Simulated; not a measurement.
# Ca4Si6Ag2, a composed functional: a self-consistent calculation at fixed positions

Program: an electronic-structure code (development build), plane waves with its own PAW datasets. The cell is strained, with displaced atoms. It was generated, and needn't be a real material.

## Input

Lengths are in Å, energies in eV and positions fractional. Keys for the starting density, mixing and convergence are left out.

```yaml
crystal:
  lattice:
    - [-3.877296, 7.238153, 0.05391]
    - [3.915564, 0.0545, 3.951309]
    - [4.148966, 7.395122, -0.133753]
  atoms:
    - { symbol: Ca, position: [0.221552, 0.453455, 0.760909] }
    - { symbol: Ca, position: [0.729144, 0.518792, 0.250299] }
    - { symbol: Ca, position: [0.29161, 0.531594, 0.186118] }
    - { symbol: Ca, position: [0.757332, 0.503748, 0.736229] }
    - { symbol: Si, position: [0.898348, 0.024359, 0.281873] }
    - { symbol: Si, position: [0.156466, 0.946302, 0.682236] }
    - { symbol: Si, position: [0.660653, 0.978048, 0.179287] }
    - { symbol: Si, position: [0.373357, 0.022927, 0.819285] }
    - { symbol: Si, position: [0.148456, 0.993687, 0.17787] }
    - { symbol: Si, position: [0.832931, 0.989773, 0.845705] }
    - { symbol: Ag, position: [0.680842, 0.087488, 0.681344] }
    - { symbol: Ag, position: [0.361406, 0.021773, 0.317889] }
kpoints:
  mp_grid: { grid: [4, 5, 4], shift: [0.0, 0.0, 0.5] }
magnetization:
  spin_polarized: false
scf:
  occupations: { method: methfessel_paxton, width: 0.0573 }
  lower_state_search: "off"
hamiltonian:
  pseudopotentials: { kind: paw }
  xc: { exchange: r2scan, correlation: pbesol }
basis:
  ecutwfc: 500
```

## Result

- Free energy: -26372.8331 eV per cell, -2197.7361 eV per atom (its zero depends on the PAW datasets)
- Energy extrapolated to zero smearing: -26372.8330 eV per cell
- Valence electrons: 102
- k-points at the start of the run: 40
- Spin: not polarised

Electrons near each atom are the smooth valence density's integral over a sphere (radii in Å: Ca 1.40, Si 1.40, Ag 1.40). The spheres may overlap, only waves up to 11 Å⁻¹ are summed, and the values aren't ionic charges.

| Atom | Electrons |
|---|---|
| Ca 1 | 8.53 |
| Ca 2 | 8.55 |
| Ca 3 | 8.54 |
| Ca 4 | 8.60 |
| Si 5 | 3.87 |
| Si 6 | 3.49 |
| Si 7 | 3.70 |
| Si 8 | 4.27 |
| Si 9 | 3.97 |
| Si 10 | 3.68 |
| Ag 11 | 18.71 |
| Ag 12 | 18.48 |

Long-wave Fourier components of the smooth valence density, as its integral over the cell times exp(-iG·r), in electrons:

| h k l | d, Å | Re | Im |
|---|---|---|---|
| 1 0 1 | 7.312 | -15.8 | 2.61 |
| 0 0 1 | 5.482 | -7.31 | 0.14 |
| 1 0 0 | 5.353 | -15.5 | 2.55 |
| 0 1 1 | 5.232 | -2.37 | 1.77 |
| 1 -1 0 | 5.166 | -16.3 | -5.01 |
| 0 1 0 | 4.042 | 12.3 | -8.99 |
| 1 -1 -1 | 4.008 | 24.3 | 13.5 |
| 1 0 2 | 3.805 | 22.8 | -4.76 |
| 1 1 2 | 3.701 | 24.1 | -12.3 |
| 2 0 1 | 3.678 | 25.0 | -7.74 |
| 2 0 2 | 3.656 | 7.75 | 9.19 |
| 2 -1 1 | 3.631 | 27.1 | 2.33 |
| 0 1 2 | 3.572 | -2.57 | 11.9 |
| 1 -1 1 | 3.552 | -7.42 | -0.54 |

This state isn't known to be the ground state.
